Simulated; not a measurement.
# Ti5Se8Tl, PBE: a self-consistent calculation at fixed positions

Program: an electronic-structure code (development build), plane waves with its own PAW datasets. The cell is strained, with displaced atoms. It was generated, and needn't be a real material.

## Input

Lengths are in Å, energies in eV and positions fractional. Keys for the starting density, mixing and convergence are left out.

```yaml
crystal:
  lattice:
    - [0.076063, 3.653455, -0.070433]
    - [9.374546, -1.627485, -0.279209]
    - [2.525093, 0.220764, -9.485312]
  atoms:
    - { symbol: Ti, position: [0.197564, 0.329538, 0.500288] }
    - { symbol: Ti, position: [0.854098, 0.699346, 0.474807] }
    - { symbol: Ti, position: [0.760975, 0.574083, 0.852135] }
    - { symbol: Ti, position: [0.160595, 0.386724, 0.177565] }
    - { symbol: Se, position: [0.626448, 0.304842, 0.99368] }
    - { symbol: Se, position: [0.285442, 0.692684, 0.010082] }
    - { symbol: Se, position: [0.973029, 0.863564, 0.673365] }
    - { symbol: Se, position: [0.0836, 0.150411, 0.331135] }
    - { symbol: Ti, position: [0.452526, 0.981156, 0.497174] }
    - { symbol: Se, position: [0.280393, 0.524054, 0.661762] }
    - { symbol: Se, position: [0.761611, 0.471058, 0.361315] }
    - { symbol: Se, position: [0.579282, 0.184502, 0.681976] }
    - { symbol: Se, position: [0.32649, 0.816793, 0.318145] }
    - { symbol: Tl, position: [0.012911, 0.005876, 0.987156] }
kpoints:
  mp_grid: { grid: [5, 2, 2], shift: [0.0, 0.0, 0.5] }
magnetization:
  spin_polarized: false
scf:
  occupations: { method: fermi_dirac }
  lower_state_search: "off"
hamiltonian:
  pseudopotentials: { kind: paw }
  xc: pbe
basis:
  ecutwfc: 420
```

## Result

- Free energy: -67707.6124 eV per cell, -4836.2580 eV per atom (its zero depends on the PAW datasets)
- Energy extrapolated to zero smearing: -67707.3977 eV per cell
- Valence electrons: 201
- k-points at the start of the run: 10
- Spin: not polarised

Electrons near each atom are the smooth valence density's integral over a sphere (radii in Å: Ti 1.40, Se 1.40, Tl 1.40). The spheres may overlap, only waves up to 11 Å⁻¹ are summed, and the values aren't ionic charges.

| Atom | Electrons |
|---|---|
| Ti 1 | 10.97 |
| Ti 2 | 11.01 |
| Ti 3 | 10.61 |
| Ti 4 | 10.79 |
| Se 5 | 15.00 |
| Se 6 | 14.90 |
| Se 7 | 15.13 |
| Se 8 | 15.23 |
| Ti 9 | 10.90 |
| Se 10 | 15.08 |
| Se 11 | 15.27 |
| Se 12 | 14.96 |
| Se 13 | 15.22 |
| Tl 14 | 11.12 |

Long-wave Fourier components of the smooth valence density, as the integral over the cell of the density times exp(-iG·r), in electrons:

| h k l | d, Å | Re | Im |
|---|---|---|---|
| 0 0 1 | 9.391 | -24.5 | -0.89 |
| 0 1 0 | 9.012 | -13.6 | -2.02 |
| 0 1 1 | 7.706 | -13.9 | -0.76 |
| 0 1 -1 | 5.729 | -0.68 | -1.88 |
| 0 1 2 | 4.765 | -4.91 | 0.20 |
| 0 0 2 | 4.696 | 15.0 | 7.34 |
| 0 2 1 | 4.614 | 6.97 | 1.35 |
| 0 2 0 | 4.506 | -6.49 | 6.66 |
| 0 2 2 | 3.853 | 2.97 | 3.18 |
| 0 1 -2 | 3.745 | 5.35 | 5.30 |
| 0 2 -1 | 3.671 | -20.9 | -13.8 |
| 1 0 0 | 3.598 | 6.49 | -15.2 |
| 1 -1 0 | 3.556 | -4.57 | -15.2 |
| 1 0 1 | 3.469 | -19.1 | -4.91 |

This state isn't known to be the ground state.
